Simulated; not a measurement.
# VTe, r2SCAN +U: a self-consistent calculation at fixed positions

Program: an electronic-structure code (development build), plane waves with its own PAW datasets. The cell is a known structure type with other elements put in, at an estimated volume. It was generated, and needn't be a real material.

## Input

Lengths are in Å, energies in eV and positions fractional. Keys for the starting density, mixing and convergence are left out.

```yaml
crystal:
  lattice:
    - [0.0, 2.98512562, 2.98512562]
    - [2.98512562, 0.0, 2.98512562]
    - [2.98512562, 2.98512562, 0.0]
  atoms:
    - { symbol: V, position: [0.0, 0.0, 0.0], spin: 0.12 }
    - { symbol: Te, position: [0.5, 0.5, 0.5] }
kpoints:
  mp_grid: { grid: [5, 5, 5], shift: [0.0, 0.0, 0.0] }
magnetization:
  spin_polarized: true
scf:
  occupations: { method: fermi_dirac, width: 0.099 }
  lower_state_search: "off"
hamiltonian:
  pseudopotentials: { kind: paw }
  xc: r2scan
  hubbard:
    projectors: all-electron-ortho-atomic
    sites: [{ species: V, l: d, u_eff: 4.09 }]
basis:
  ecutwfc: 500
```

## Result

- Free energy: -9911.5625 eV per cell, -4955.7813 eV per atom (its zero depends on the PAW datasets)
- Valence electrons: 29
- Spin: collinear
- Total spin moment of the cell: about -3.0 μB

Electrons near each atom are the smooth valence density's integral over a sphere (radii in Å: V 1.40, Te 1.40). The spheres may overlap, only waves up to 11 Å⁻¹ are summed, and the values aren't ionic charges. The spin moments are the program's own, from other spheres that don't overlap.

| Atom | Electrons | Spin moment, μB |
|---|---|---|
| V 1 | 11.59 | -2.80 |
| Te 2 | 14.27 | 0.07 |

Eigenvalues of the Hubbard occupation matrices (spin up; spin down):

- V 1 3d: 0.02 0.02 0.02 0.10 0.10; 0.14 0.14 1.00 1.00 1.00

Long-wave Fourier components of the smooth valence density, as the integral over the cell of the density times exp(-iG·r), in electrons:

| h k l | d, Å | Re | Im |
|---|---|---|---|
| 0 0 1 | 3.447 | -1.52 | 0.00 |
| 0 1 0 | 3.447 | -1.52 | 0.00 |
| 1 0 0 | 3.447 | -1.52 | 0.00 |
| 1 1 1 | 3.447 | -1.52 | 0.00 |
| 0 1 1 | 2.985 | 17.6 | 0.00 |
| 1 0 1 | 2.985 | 17.6 | 0.00 |
| 1 1 0 | 2.985 | 17.6 | 0.00 |
| 0 1 -1 | 2.111 | 12.6 | 0.00 |
| 1 0 -1 | 2.111 | 12.6 | 0.00 |
| 1 1 2 | 2.111 | 12.6 | 0.00 |
| 1 2 1 | 2.111 | 12.6 | 0.00 |
| 1 -1 0 | 2.111 | 12.6 | 0.00 |
| 2 1 1 | 2.111 | 12.6 | 0.00 |
| 0 1 2 | 1.800 | 0.02 | 0.00 |

This state isn't known to be the ground state.
